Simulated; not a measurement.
# Na2B2F8, a composed functional: a self-consistent calculation at fixed positions

Program: an electronic-structure code (development build), plane waves with its own PAW datasets. The cell is strained, with displaced atoms. It was generated, and needn't be a real material.

## Input

Lengths are in Å, energies in eV and positions fractional. Keys for the starting density, mixing and convergence are left out.

```yaml
crystal:
  lattice:
    - [3.432429, 3.157217, 0.047575]
    - [3.388669, -3.109439, 0.001533]
    - [-0.048784, -0.049937, -6.750541]
  atoms:
    - { symbol: Na, position: [0.641963, 0.339012, 0.756863] }
    - { symbol: Na, position: [0.35563, 0.670383, 0.277578] }
    - { symbol: B, position: [0.153369, 0.833577, 0.763976] }
    - { symbol: B, position: [0.83845, 0.17586, 0.25673] }
    - { symbol: F, position: [0.281055, 0.695831, 0.925056] }
    - { symbol: F, position: [0.714705, 0.306857, 0.420547] }
    - { symbol: F, position: [0.70072, 0.290037, 0.079396] }
    - { symbol: F, position: [0.273165, 0.714556, 0.585437] }
    - { symbol: F, position: [0.191996, 0.125493, 0.748642] }
    - { symbol: F, position: [0.822649, 0.920152, 0.251054] }
    - { symbol: F, position: [0.133089, 0.209613, 0.235969] }
    - { symbol: F, position: [0.860755, 0.790295, 0.744944] }
kpoints:
  mp_grid: { grid: [4, 4, 3], shift: [0.0, 0.0, 0.0] }
magnetization:
  spin_polarized: false
scf:
  occupations: { method: gaussian, width: 0.0102 }
  lower_state_search: "off"
hamiltonian:
  pseudopotentials: { kind: paw }
  xc:
    exchange: { pbe: { weight: 1.0, kappa: 0.905, mu: 0.1203 } }
    correlation: lyp
basis:
  ecutwfc: 420
```

## Result

- Free energy: -9663.5664 eV per cell, -805.2972 eV per atom (its zero depends on the PAW datasets)
- Energy extrapolated to zero smearing: -9663.5664 eV per cell
- Valence electrons: 80
- k-points at the start of the run: 26
- Spin: not polarised

Electrons near each atom are the smooth valence density's integral over a sphere (radii in Å: Na 1.40, B 1.15, F 0.96). The spheres may overlap, only waves up to 11 Å⁻¹ are summed, and the values aren't ionic charges.

| Atom | Electrons |
|---|---|
| Na 1 | 8.31 |
| Na 2 | 8.31 |
| B 3 | 6.32 |
| B 4 | 7.50 |
| F 5 | 6.85 |
| F 6 | 6.85 |
| F 7 | 6.83 |
| F 8 | 6.83 |
| F 9 | 6.85 |
| F 10 | 7.02 |
| F 11 | 6.84 |
| F 12 | 6.83 |

Long-wave Fourier components of the smooth valence density, as its integral over the cell times exp(-iG·r), in electrons:

| h k l | d, Å | Re | Im |
|---|---|---|---|
| 0 0 1 | 6.750 | -0.45 | 0.19 |
| 1 0 0 | 4.646 | 0.46 | -0.37 |
| 0 1 0 | 4.583 | -0.09 | -1.27 |
| 1 0 -1 | 3.864 | -4.53 | 0.55 |
| 0 1 1 | 3.793 | -5.53 | -3.34 |
| 1 0 1 | 3.791 | 4.57 | 0.08 |
| 0 1 -1 | 3.789 | 6.24 | -0.84 |
| 1 1 0 | 3.410 | 30.2 | 0.90 |
| 0 0 2 | 3.375 | -26.5 | 1.44 |
| 1 -1 0 | 3.133 | -5.69 | -0.26 |
| 1 1 -1 | 3.061 | 0.57 | 3.05 |
| 1 1 1 | 3.026 | -2.14 | -1.10 |
| 1 -1 -1 | 2.858 | -18.2 | -1.08 |
| 1 -1 1 | 2.826 | 19.4 | 0.47 |

This state isn't known to be the ground state.
